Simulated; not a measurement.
# Cr3Al12, PBE: a self-consistent calculation at fixed positions

Program: an electronic-structure code (development build), plane waves with its own PAW datasets. The cell is strained, with displaced atoms. It was generated, and needn't be a real material.

## Input

Lengths are in Å, energies in eV and positions fractional. Keys for the starting density, mixing and convergence are left out.

```yaml
crystal:
  lattice:
    - [5.268156, -0.048891, -0.011401]
    - [2.716614, -8.944278, 0.028248]
    - [0.949655, 0.010893, -5.284838]
  atoms:
    - { symbol: Cr, position: [0.290146, 0.250917, 0.15262] }
    - { symbol: Cr, position: [0.550242, 0.741794, 0.160242] }
    - { symbol: Al, position: [0.276079, 0.989005, 0.964269] }
    - { symbol: Cr, position: [0.764346, 0.998038, 0.855487] }
    - { symbol: Al, position: [0.613774, 0.984389, 0.400126] }
    - { symbol: Al, position: [0.834106, 0.227074, 0.079422] }
    - { symbol: Al, position: [0.988331, 0.775258, 0.0684] }
    - { symbol: Al, position: [0.470913, 0.26421, 0.705834] }
    - { symbol: Al, position: [0.685635, 0.77498, 0.653163] }
    - { symbol: Al, position: [0.041203, 0.13333, 0.523454] }
    - { symbol: Al, position: [0.146875, 0.847237, 0.506131] }
    - { symbol: Al, position: [0.813386, 0.484976, 0.438721] }
    - { symbol: Al, position: [0.322298, 0.532543, 0.409528] }
    - { symbol: Al, position: [0.977559, 0.478263, 0.915855] }
    - { symbol: Al, position: [0.499613, 0.489905, 0.923409] }
kpoints:
  mp_grid: { grid: [4, 2, 4], shift: [0.0, 0.0, 0.5] }
magnetization:
  spin_polarized: false
scf:
  occupations: { method: fermi_dirac }
  lower_state_search: "off"
hamiltonian:
  pseudopotentials: { kind: paw }
  xc: pbe
basis:
  ecutwfc: 420
```

## Result

- Free energy: -16582.4579 eV per cell, -1105.4972 eV per atom (its zero depends on the PAW datasets)
- Energy extrapolated to zero smearing: -16582.3349 eV per cell
- Valence electrons: 78
- k-points at the start of the run: 16
- Spin: not polarised

Electrons near each atom are the smooth valence density's integral over a sphere (radii in Å: Cr 1.40, Al 1.40). The spheres may overlap, only waves up to 11 Å⁻¹ are summed, and the values aren't ionic charges.

| Atom | Electrons |
|---|---|
| Cr 1 | 13.37 |
| Cr 2 | 13.43 |
| Al 3 | 2.17 |
| Cr 4 | 13.58 |
| Al 5 | 2.21 |
| Al 6 | 2.18 |
| Al 7 | 2.26 |
| Al 8 | 2.16 |
| Al 9 | 2.27 |
| Al 10 | 2.14 |
| Al 11 | 2.24 |
| Al 12 | 2.06 |
| Al 13 | 2.08 |
| Al 14 | 2.16 |
| Al 15 | 2.25 |

Long-wave Fourier components of the smooth valence density, as its integral over the cell times exp(-iG·r), in electrons:

| h k l | d, Å | Re | Im |
|---|---|---|---|
| 0 1 0 | 8.918 | 11.7 | 0.51 |
| 0 0 1 | 5.283 | 19.5 | -9.30 |
| 1 1 0 | 5.003 | -12.4 | 2.96 |
| 1 0 0 | 4.951 | -12.1 | 4.83 |
| 0 1 -1 | 4.560 | 4.75 | -10.5 |
| 0 1 1 | 4.530 | 6.27 | 7.83 |
| 0 2 0 | 4.459 | -9.25 | 0.71 |
| 1 1 1 | 3.988 | -21.7 | 13.2 |
| 1 0 1 | 3.972 | -19.9 | 12.8 |
| 1 2 0 | 3.945 | 12.6 | 17.3 |
| 1 -1 0 | 3.869 | 15.7 | 16.8 |
| 0 2 -1 | 3.420 | -3.77 | -24.2 |
| 0 2 1 | 3.395 | -6.72 | 24.0 |
| 1 2 1 | 3.381 | 5.70 | 1.40 |

This state isn't known to be the ground state.
